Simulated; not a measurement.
# Ge2ThRu2, a composed functional: a self-consistent calculation at fixed positions

Program: an electronic-structure code (development build), plane waves with its own PAW datasets. The cell is strained, with displaced atoms. It was generated, and needn't be a real material.

## Input

Lengths are in Å, energies in eV and positions fractional. Keys for the starting density, mixing and convergence are left out.

```yaml
crystal:
  lattice:
    - [0.011535, 4.208015, -0.043361]
    - [4.247605, 0.011535, 0.015711]
    - [2.111254, 2.160325, -4.949983]
  atoms:
    - { symbol: Ge, position: [0.404508, 0.321252, 0.306035] }
    - { symbol: Ge, position: [0.619007, 0.604116, 0.750788] }
    - { symbol: Th, position: [0.933056, 0.030618, 0.982268] }
    - { symbol: Ru, position: [0.708142, 0.262432, 0.551263] }
    - { symbol: Ru, position: [0.261908, 0.727885, 0.513989] }
kpoints:
  mp_grid: { grid: [5, 5, 4], shift: [0.0, 0.0, 0.5] }
magnetization:
  spin_polarized: false
scf:
  occupations: { method: fermi_dirac }
  lower_state_search: "off"
hamiltonian:
  pseudopotentials: { kind: paw }
  xc:
    exchange: { pbe: { weight: 1.0, kappa: 1.072, mu: 0.1347 } }
    correlation: pbesol
basis:
  ecutwfc: 420
```

## Result

- Free energy: -33258.4282 eV per cell, -6651.6856 eV per atom (its zero depends on the PAW datasets)
- Energy extrapolated to zero smearing: -33258.3854 eV per cell
- Valence electrons: 72
- k-points at the start of the run: 50
- Spin: not polarised

Electrons near each atom are the smooth valence density's integral over a sphere (radii in Å: Ge 1.40, Th 1.40, Ru 1.40). The spheres may overlap, only waves up to 11 Å⁻¹ are summed, and the values aren't ionic charges.

| Atom | Electrons |
|---|---|
| Ge 1 | 13.76 |
| Ge 2 | 13.94 |
| Th 3 | 8.62 |
| Ru 4 | 15.79 |
| Ru 5 | 15.58 |

Long-wave Fourier components of the smooth valence density, as the integral over the cell of the density times exp(-iG·r), in electrons:

| h k l | d, Å | Re | Im |
|---|---|---|---|
| 0 0 1 | 4.935 | -22.1 | 6.94 |
| 0 1 0 | 3.912 | -10.3 | -4.49 |
| 1 0 1 | 3.899 | -3.95 | 5.55 |
| 0 1 1 | 3.891 | -3.30 | -2.22 |
| 1 0 0 | 3.842 | -15.8 | 3.32 |
| 1 1 1 | 2.998 | 3.29 | 2.52 |
| 1 -1 0 | 2.981 | 2.46 | -4.78 |
| 1 0 2 | 2.618 | 18.5 | -5.71 |
| 0 1 -1 | 2.611 | 16.7 | 5.37 |
| 0 1 2 | 2.592 | 12.5 | 0.35 |
| 1 -1 1 | 2.574 | 12.2 | 2.58 |
| 1 1 2 | 2.573 | 11.9 | -2.29 |
| 1 0 -1 | 2.566 | 20.0 | 3.56 |
| 1 1 0 | 2.551 | 18.8 | 2.62 |

This state isn't known to be the ground state.
